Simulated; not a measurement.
# Bi2Na6, PBE: a self-consistent calculation at fixed positions

Program: an electronic-structure code (development build), plane waves with its own PAW datasets. The cell is a known structure type with other elements put in, at an estimated volume. It was generated, and needn't be a real material.

## Input

Lengths are in Å, energies in eV and positions fractional. Keys for the starting density, mixing and convergence are left out.

```yaml
crystal:
  lattice:
    - [3.148592, 5.453515, 0.0]
    - [-3.148592, 5.453515, 0.0]
    - [0.0, -3.635677, 5.786103]
  atoms:
    - { symbol: Bi, position: [0.1667, 0.1667, 0.5001] }
    - { symbol: Bi, position: [0.8333, 0.8333, 0.4999] }
    - { symbol: Na, position: [0.422, 0.0785, 0.2415] }
    - { symbol: Na, position: [0.741, 0.422, 0.2415] }
    - { symbol: Na, position: [0.0785, 0.741, 0.2415] }
    - { symbol: Na, position: [0.578, 0.9215, 0.7585] }
    - { symbol: Na, position: [0.259, 0.578, 0.7585] }
    - { symbol: Na, position: [0.9215, 0.259, 0.7585] }
kpoints:
  mp_grid: { grid: [4, 4, 3], shift: [0.5, 0.5, 0.0] }
magnetization:
  spin_polarized: false
scf:
  occupations: { method: fermi_dirac, width: 0.0107 }
  lower_state_search: "off"
hamiltonian:
  pseudopotentials: { kind: paw }
  xc: pbe
basis:
  ecutwfc: 420
```

## Result

- Free energy: -33706.6059 eV per cell, -4213.3257 eV per atom (its zero depends on the PAW datasets)
- Energy extrapolated to zero smearing: -33706.6053 eV per cell
- Valence electrons: 84
- k-points at the start of the run: 24
- Spin: not polarised

Electrons near each atom are the smooth valence density's integral over a sphere (radii in Å: Bi 1.40, Na 1.40). The spheres may overlap, only waves up to 11 Å⁻¹ are summed, and the values aren't ionic charges.

| Atom | Electrons |
|---|---|
| Bi 1 | 13.18 |
| Bi 2 | 13.18 |
| Na 3 | 8.57 |
| Na 4 | 8.57 |
| Na 5 | 8.57 |
| Na 6 | 8.57 |
| Na 7 | 8.57 |
| Na 8 | 8.57 |

Long-wave Fourier components of the smooth valence density, as its integral over the cell times exp(-iG·r), in electrons:

| h k l | d, Å | Re | Im |
|---|---|---|---|
| 0 0 1 | 5.786 | -22.4 | 0.00 |
| 1 0 0 | 5.203 | 11.1 | 0.00 |
| 1 1 -1 | 5.203 | 11.1 | 0.00 |
| 0 1 0 | 5.203 | 11.1 | 0.00 |
| 1 1 0 | 4.618 | -12.2 | 0.00 |
| 1 0 -1 | 4.618 | -12.2 | 0.00 |
| 0 1 -1 | 4.618 | -12.2 | 0.00 |
| 0 1 1 | 3.396 | -8.19 | 0.00 |
| 1 0 1 | 3.396 | -8.20 | 0.00 |
| 1 1 -2 | 3.396 | -8.18 | 0.00 |
| 2 1 -1 | 3.149 | -3.50 | 0.00 |
| 1 2 -1 | 3.149 | -3.50 | 0.00 |
| 1 -1 0 | 3.149 | -3.46 | 0.00 |
| 0 1 -2 | 2.929 | 8.26 | 0.00 |

This state isn't known to be the ground state.
